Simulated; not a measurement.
# Rb2PtCl6, a composed functional: a self-consistent calculation at fixed positions

Program: an electronic-structure code (development build), plane waves with its own PAW datasets. The cell is a slab in vacuum. It was generated, and needn't be a real material.

## Input

Lengths are in Å, energies in eV and positions fractional. Keys for the starting density, mixing and convergence are left out.

```yaml
crystal:
  lattice:
    - [7.181995, 0.0, 0.0]
    - [-3.717652, 6.086619, 0.0]
    - [0.0, 0.0, 16.19045]
  atoms:
    - { symbol: Rb, position: [0.468533, 0.510604, 0.253497] }
    - { symbol: Rb, position: [0.836143, 0.200605, 0.091676] }
    - { symbol: Pt, position: [0.160591, 0.823309, 0.175467] }
    - { symbol: Cl, position: [0.01045, 0.011385, 0.259192] }
    - { symbol: Cl, position: [0.453591, 0.963923, 0.259847] }
    - { symbol: Cl, position: [0.312076, 0.650041, 0.092585] }
    - { symbol: Cl, position: [0.820085, 0.658002, 0.092221] }
    - { symbol: Cl, position: [0.324367, 0.157263, 0.104921] }
    - { symbol: Cl, position: [0.95168, 0.475117, 0.27706] }
kpoints:
  mp_grid: { grid: [3, 3, 1], shift: [0.5, 0.0, 0.0] }
magnetization:
  spin_polarized: false
scf:
  occupations: { method: fermi_dirac }
  lower_state_search: "off"
hamiltonian:
  pseudopotentials: { kind: paw }
  xc:
    exchange: { pbe: { weight: 1.0, kappa: 1.015, mu: 0.1668 } }
    correlation: lda
basis:
  ecutwfc: 420
```

## Result

- Free energy: -25628.0446 eV per cell, -2847.5605 eV per atom (its zero depends on the PAW datasets)
- Energy extrapolated to zero smearing: -25628.0437 eV per cell
- Valence electrons: 78
- k-points at the start of the run: 5
- Spin: not polarised

Electrons near each atom are the smooth valence density's integral over a sphere (radii in Å: Rb 1.40, Pt 1.40, Cl 1.28). The spheres may overlap, only waves up to 11 Å⁻¹ are summed, and the values aren't ionic charges.

| Atom | Electrons |
|---|---|
| Rb 1 | 7.46 |
| Rb 2 | 7.44 |
| Pt 3 | 16.85 |
| Cl 4 | 6.15 |
| Cl 5 | 6.28 |
| Cl 6 | 6.20 |
| Cl 7 | 6.19 |
| Cl 8 | 6.22 |
| Cl 9 | 6.12 |

Long-wave Fourier components of the smooth valence density, as its integral over the cell times exp(-iG·r), in electrons:

| h k l | d, Å | Re | Im |
|---|---|---|---|
| 0 0 1 | 16.190 | 29.9 | -61.3 |
| 0 0 2 | 8.095 | -26.5 | -34.4 |
| 1 -1 0 | 6.242 | -8.95 | -12.7 |
| 1 0 0 | 6.129 | 8.65 | -14.3 |
| 0 1 0 | 6.087 | 4.35 | 12.6 |
| 1 -1 1 | 5.824 | -15.6 | 1.42 |
| 1 -1 -1 | 5.824 | 7.13 | -12.4 |
| 1 0 1 | 5.732 | -9.26 | -12.0 |
| 1 0 -1 | 5.732 | 17.2 | 1.56 |
| 0 1 1 | 5.697 | 13.6 | 0.59 |
| 0 1 -1 | 5.697 | -9.13 | 9.43 |
| 0 0 3 | 5.397 | -14.8 | 2.28 |
| 1 -1 2 | 4.943 | -7.49 | 13.1 |
| 1 -1 -2 | 4.943 | 12.1 | 1.68 |

This state isn't known to be the ground state.
